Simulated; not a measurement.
# In4Ag8Pr4, PBE: a self-consistent calculation at fixed positions

Program: an electronic-structure code (development build), plane waves with its own PAW datasets. The cell is a crystal's, with a point defect. It was generated, and needn't be a real material.

## Input

Lengths are in Å, energies in eV and positions fractional. Keys for the starting density, mixing and convergence are left out.

```yaml
crystal:
  lattice:
    - [-7.049934, 3.498159, 3.511374]
    - [3.582537, -3.520122, 7.159853]
    - [3.60268, 3.615812, 0.037774]
  atoms:
    - { symbol: In, position: [0.997918, 0.998168, 0.996933] }
    - { symbol: In, position: [0.004193, 0.509135, 0.504368] }
    - { symbol: In, position: [0.50268, 0.746814, 0.244738] }
    - { symbol: Ag, position: [0.498787, 0.241652, 0.749759] }
    - { symbol: Pr, position: [0.256186, 0.374157, 0.124865] }
    - { symbol: Pr, position: [0.250664, 0.87904, 0.624782] }
    - { symbol: Pr, position: [0.752113, 0.130355, 0.381564] }
    - { symbol: Pr, position: [0.75201, 0.623658, 0.88658] }
    - { symbol: Ag, position: [0.132434, 0.191273, 0.577624] }
    - { symbol: Ag, position: [0.121499, 0.684408, 0.053119] }
    - { symbol: Ag, position: [0.630123, 0.934785, 0.813031] }
    - { symbol: Ag, position: [0.626037, 0.441582, 0.312131] }
    - { symbol: Ag, position: [0.377575, 0.566106, 0.678798] }
    - { symbol: Ag, position: [0.377319, 0.064547, 0.193947] }
    - { symbol: Ag, position: [0.874784, 0.309568, 0.922087] }
    - { symbol: In, position: [0.877016, 0.810238, 0.42588] }
kpoints:
  mp_grid: { grid: [3, 2, 4], shift: [0.5, 0.0, 0.5] }
magnetization:
  spin_polarized: false
scf:
  occupations: { method: fermi_dirac }
  lower_state_search: "off"
hamiltonian:
  pseudopotentials: { kind: paw }
  xc: pbe
basis:
  ecutwfc: 420
```

## Result

- Free energy: -110856.0765 eV per cell, -6928.5048 eV per atom (its zero depends on the PAW datasets)
- Energy extrapolated to zero smearing: -110855.1041 eV per cell
- Valence electrons: 256
- k-points at the start of the run: 12
- Spin: not polarised

Electrons near each atom are the smooth valence density's integral over a sphere (radii in Å: In 1.40, Ag 1.40, Pr 1.40). The spheres may overlap, only waves up to 11 Å⁻¹ are summed, and the values aren't ionic charges.

| Atom | Electrons |
|---|---|
| In 1 | 11.45 |
| In 2 | 11.45 |
| In 3 | 11.44 |
| Ag 4 | 17.97 |
| Pr 5 | 10.41 |
| Pr 6 | 10.44 |
| Pr 7 | 10.43 |
| Pr 8 | 10.47 |
| Ag 9 | 18.09 |
| Ag 10 | 18.11 |
| Ag 11 | 18.09 |
| Ag 12 | 18.09 |
| Ag 13 | 18.08 |
| Ag 14 | 18.08 |
| Ag 15 | 18.08 |
| In 16 | 11.61 |

Long-wave Fourier components of the smooth valence density, as its integral over the cell times exp(-iG·r), in electrons:

| h k l | d, Å | Re | Im |
|---|---|---|---|
| 0 1 0 | 8.619 | -2.46 | -10.7 |
| 1 0 0 | 8.137 | -10.5 | -3.82 |
| 1 -1 0 | 6.490 | -4.54 | -4.74 |
| 1 1 0 | 5.473 | 0.16 | 1.74 |
| 0 0 1 | 4.886 | 5.18 | 10.7 |
| 1 0 -1 | 4.854 | 5.74 | 6.51 |
| 1 -1 -1 | 4.346 | 1.95 | -0.94 |
| 0 1 -1 | 4.324 | -3.72 | 3.25 |
| 0 2 0 | 4.310 | -3.03 | -8.39 |
| 0 1 1 | 4.181 | 14.6 | 7.77 |
| 1 1 -1 | 4.122 | 9.27 | 5.88 |
| 1 -2 0 | 4.107 | 11.9 | 4.16 |
| 2 0 0 | 4.068 | 11.1 | -4.79 |
| 2 -1 0 | 3.946 | -7.17 | 2.02 |

This state isn't known to be the ground state.
